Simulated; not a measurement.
# Tl4Ag4S8, a composed functional: a self-consistent calculation at fixed positions

Program: an electronic-structure code (development build), plane waves with its own PAW datasets. The cell is a known structure type with other elements put in, then strained and with its atoms displaced. It was generated, and needn't be a real material.

## Input

Lengths are in Å, energies in eV and positions fractional. Keys for the starting density, mixing and convergence are left out.

```yaml
crystal:
  lattice:
    - [5.971626, 0.00274, -0.000885]
    - [-1.399786, 5.971286, -0.001829]
    - [-1.687483, -2.730439, 11.105612]
  atoms:
    - { symbol: Tl, position: [0.602602, 0.282874, 0.661551] }
    - { symbol: Tl, position: [0.487245, 0.665313, 0.34274] }
    - { symbol: Tl, position: [0.084248, 0.242586, 0.906139] }
    - { symbol: Tl, position: [0.877294, 0.754876, 0.096548] }
    - { symbol: Ag, position: [0.595631, 0.190666, 0.159699] }
    - { symbol: Ag, position: [0.374062, 0.753482, 0.82983] }
    - { symbol: Ag, position: [0.013733, 0.219119, 0.434369] }
    - { symbol: Ag, position: [0.906983, 0.769441, 0.601957] }
    - { symbol: S, position: [0.407742, 0.786383, 0.103249] }
    - { symbol: S, position: [0.580899, 0.222041, 0.896966] }
    - { symbol: S, position: [0.020564, 0.251937, 0.187194] }
    - { symbol: S, position: [0.047675, 0.810818, 0.819895] }
    - { symbol: S, position: [0.663821, 0.198905, 0.364692] }
    - { symbol: S, position: [0.352647, 0.780829, 0.613028] }
    - { symbol: S, position: [0.00393, 0.825888, 0.374367] }
    - { symbol: S, position: [0.98435, 0.162483, 0.637301] }
kpoints:
  mp_grid: { grid: [3, 3, 2], shift: [0.5, 0.0, 0.5] }
magnetization:
  spin_polarized: false
scf:
  occupations: { method: fermi_dirac }
  lower_state_search: "off"
hamiltonian:
  pseudopotentials: { kind: paw }
  xc: { exchange: r2scan, correlation: pbesol }
basis:
  ecutwfc: 500
```

## Result

- Free energy: -83605.3716 eV per cell, -5225.3357 eV per atom (its zero depends on the PAW datasets)
- Energy extrapolated to zero smearing: -83605.1465 eV per cell
- Valence electrons: 176
- k-points at the start of the run: 9
- Spin: not polarised

Electrons near each atom are the smooth valence density's integral over a sphere (radii in Å: Tl 1.40, Ag 1.40, S 1.32). The spheres may overlap, only waves up to 11 Å⁻¹ are summed, and the values aren't ionic charges.

| Atom | Electrons |
|---|---|
| Tl 1 | 11.16 |
| Tl 2 | 11.09 |
| Tl 3 | 11.13 |
| Tl 4 | 11.09 |
| Ag 5 | 18.11 |
| Ag 6 | 18.23 |
| Ag 7 | 18.32 |
| Ag 8 | 18.07 |
| S 9 | 5.19 |
| S 10 | 5.13 |
| S 11 | 5.15 |
| S 12 | 5.62 |
| S 13 | 5.51 |
| S 14 | 5.13 |
| S 15 | 5.19 |
| S 16 | 5.39 |

Long-wave Fourier components of the smooth valence density, as its integral over the cell times exp(-iG·r), in electrons:

| h k l | d, Å | Re | Im |
|---|---|---|---|
| 0 0 1 | 11.104 | -7.86 | 3.81 |
| 0 1 0 | 5.799 | 15.9 | 0.07 |
| 0 1 -1 | 5.733 | 20.0 | 1.57 |
| 1 0 0 | 5.697 | 8.17 | 11.1 |
| 0 0 2 | 5.552 | -5.53 | -4.38 |
| 1 0 -1 | 5.539 | -36.8 | -14.1 |
| 1 -1 0 | 4.739 | -7.03 | 6.98 |
| 1 0 1 | 4.701 | -4.88 | -3.70 |
| 0 1 1 | 4.700 | -17.7 | -0.22 |
| 0 1 -2 | 4.597 | -2.25 | 0.29 |
| 1 0 -2 | 4.446 | -3.06 | 1.11 |
| 1 -1 1 | 4.404 | -9.34 | -5.54 |
| 1 -1 -1 | 4.314 | -22.0 | -1.96 |
| 1 1 -1 | 3.755 | -9.85 | -1.87 |

This state isn't known to be the ground state.
